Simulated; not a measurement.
# Ga3Mg3La3, PBE: a self-consistent calculation at fixed positions

Program: an electronic-structure code (development build), plane waves with its own PAW datasets. The cell is strained, with displaced atoms. It was generated, and needn't be a real material.

## Input

Lengths are in Å, energies in eV and positions fractional. Keys for the starting density, mixing and convergence are left out.

```yaml
crystal:
  lattice:
    - [7.706476, 0.122309, -0.013037]
    - [-3.747315, 6.204026, -0.06283]
    - [-0.007882, -0.048412, 4.609785]
  atoms:
    - { symbol: Ga, position: [0.329482, 0.666678, 0.491409] }
    - { symbol: Ga, position: [0.667481, 0.330451, 0.47764] }
    - { symbol: Ga, position: [0.008138, 0.010143, 0.001805] }
    - { symbol: Mg, position: [0.22024, 0.994488, 0.484238] }
    - { symbol: Mg, position: [0.758345, 0.749796, 0.489288] }
    - { symbol: Mg, position: [0.998896, 0.228945, 0.496141] }
    - { symbol: La, position: [0.582252, 0.999382, 0.003574] }
    - { symbol: La, position: [0.416017, 0.419637, 0.993995] }
    - { symbol: La, position: [0.009367, 0.589541, 0.021081] }
kpoints:
  mp_grid: { grid: [3, 3, 4], shift: [0.0, 0.0, 0.0] }
magnetization:
  spin_polarized: false
scf:
  occupations: { method: gaussian, width: 0.0726 }
  lower_state_search: "off"
hamiltonian:
  pseudopotentials: { kind: paw }
  xc: pbe
basis:
  ecutwfc: 420
```

## Result

- Free energy: -35874.6908 eV per cell, -3986.0768 eV per atom (its zero depends on the PAW datasets)
- Energy extrapolated to zero smearing: -35874.6864 eV per cell
- Valence electrons: 102
- k-points at the start of the run: 19
- Spin: not polarised

Electrons near each atom are the smooth valence density's integral over a sphere (radii in Å: Ga 1.40, Mg 1.40, La 1.40). The spheres may overlap, only waves up to 11 Å⁻¹ are summed, and the values aren't ionic charges.

| Atom | Electrons |
|---|---|
| Ga 1 | 12.05 |
| Ga 2 | 12.05 |
| Ga 3 | 12.09 |
| Mg 4 | 8.96 |
| Mg 5 | 8.98 |
| Mg 6 | 8.97 |
| La 7 | 8.23 |
| La 8 | 8.23 |
| La 9 | 8.24 |

Long-wave Fourier components of the smooth valence density, as its integral over the cell times exp(-iG·r), in electrons:

| h k l | d, Å | Re | Im |
|---|---|---|---|
| 1 0 0 | 6.659 | 5.14 | -1.11 |
| 1 -1 0 | 6.468 | 4.64 | 0.01 |
| 0 1 0 | 6.262 | 4.18 | -0.02 |
| 0 0 1 | 4.609 | -15.4 | -4.71 |
| 2 -1 0 | 3.852 | 18.3 | 2.45 |
| 1 0 -1 | 3.815 | 5.69 | -0.63 |
| 1 -1 1 | 3.769 | 5.13 | 1.87 |
| 1 0 1 | 3.765 | 6.98 | -1.24 |
| 0 1 -1 | 3.751 | 7.39 | -1.05 |
| 1 -1 -1 | 3.738 | 8.43 | -0.58 |
| 1 1 0 | 3.721 | 19.2 | -5.08 |
| 0 1 1 | 3.674 | 7.48 | -0.32 |
| 1 -2 0 | 3.621 | 16.5 | -3.01 |
| 2 0 0 | 3.330 | 1.85 | -3.52 |

This state isn't known to be the ground state.
